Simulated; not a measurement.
# Ni2As2, PBE +U: a self-consistent calculation at fixed positions

Program: an electronic-structure code (development build), plane waves with its own PAW datasets. The cell is a known structure type with other elements put in, at an estimated volume. It was generated, and needn't be a real material.

## Input

Lengths are in Å, energies in eV and positions fractional. Keys for the starting density, mixing and convergence are left out.

```yaml
crystal:
  lattice:
    - [5.13306597, 2.56653299, 2.56653299]
    - [2.56653299, 5.13306597, 2.56653299]
    - [2.56653299, 2.56653299, 5.13306597]
  atoms:
    - { symbol: Ni, position: [0.0, 0.0, 0.0], spin: 3.0 }
    - { symbol: Ni, position: [0.5, 0.5, 0.5], spin: 3.0 }
    - { symbol: As, position: [0.25, 0.25, 0.25] }
    - { symbol: As, position: [0.75, 0.75, 0.75] }
kpoints:
  mp_grid: { grid: [6, 6, 6], shift: [0.0, 0.0, 0.0] }
magnetization:
  spin_polarized: true
scf:
  occupations: { method: fermi_dirac }
hamiltonian:
  pseudopotentials: { kind: paw }
  xc: pbe
  hubbard:
    projectors: all-electron-ortho-atomic
    sites: [{ species: Ni, l: d, u_eff: 5.01 }]
basis:
  ecutwfc: 420
```

## Result

- Free energy: -21387.2515 eV per cell, -5346.8129 eV per atom (its zero depends on the PAW datasets)
- Energy extrapolated to zero smearing: -21387.2185 eV per cell
- Valence electrons: 66
- k-points at the start of the run: 112 (the crystal's symmetry wasn't imposed)
- Spin: collinear
- Total spin moment of the cell: about 1.2 μB

Electrons near each atom are the smooth valence density's integral over a sphere (radii in Å: Ni 1.38, As 1.40). The spheres may overlap, only waves up to 11 Å⁻¹ are summed, and the values aren't ionic charges. The spin moments are the program's own, from other spheres that don't overlap.

| Atom | Electrons | Spin moment, μB |
|---|---|---|
| Ni 1 | 17.49 | 0.80 |
| Ni 2 | 17.49 | 0.80 |
| As 3 | 14.01 | -0.12 |
| As 4 | 14.01 | -0.12 |

Long-wave Fourier components of the smooth valence density, as the integral over the cell of the density times exp(-iG·r), in electrons:

| h k l | d, Å | Re | Im |
|---|---|---|---|
| 2 2 2 | 2.964 | 7.21 | 0.00 |
| 0 1 1 | 2.964 | 7.21 | 0.00 |
| 1 0 1 | 2.964 | 7.20 | 0.00 |
| 1 1 0 | 2.964 | 7.20 | 0.00 |
| 1 2 1 | 2.567 | 42.8 | 0.00 |
| 1 1 2 | 2.567 | 42.8 | 0.00 |
| 2 1 1 | 2.567 | 42.8 | 0.00 |
| 3 3 2 | 1.815 | 32.2 | 0.00 |
| 2 3 3 | 1.815 | 32.3 | 0.00 |
| 3 2 3 | 1.815 | 32.2 | 0.00 |
| 0 1 -1 | 1.815 | 32.3 | 0.00 |
| 1 0 -1 | 1.815 | 32.2 | 0.00 |
| 1 -1 0 | 1.815 | 32.2 | 0.00 |
| 4 3 3 | 1.548 | 5.52 | 0.00 |

This state isn't known to be the ground state.
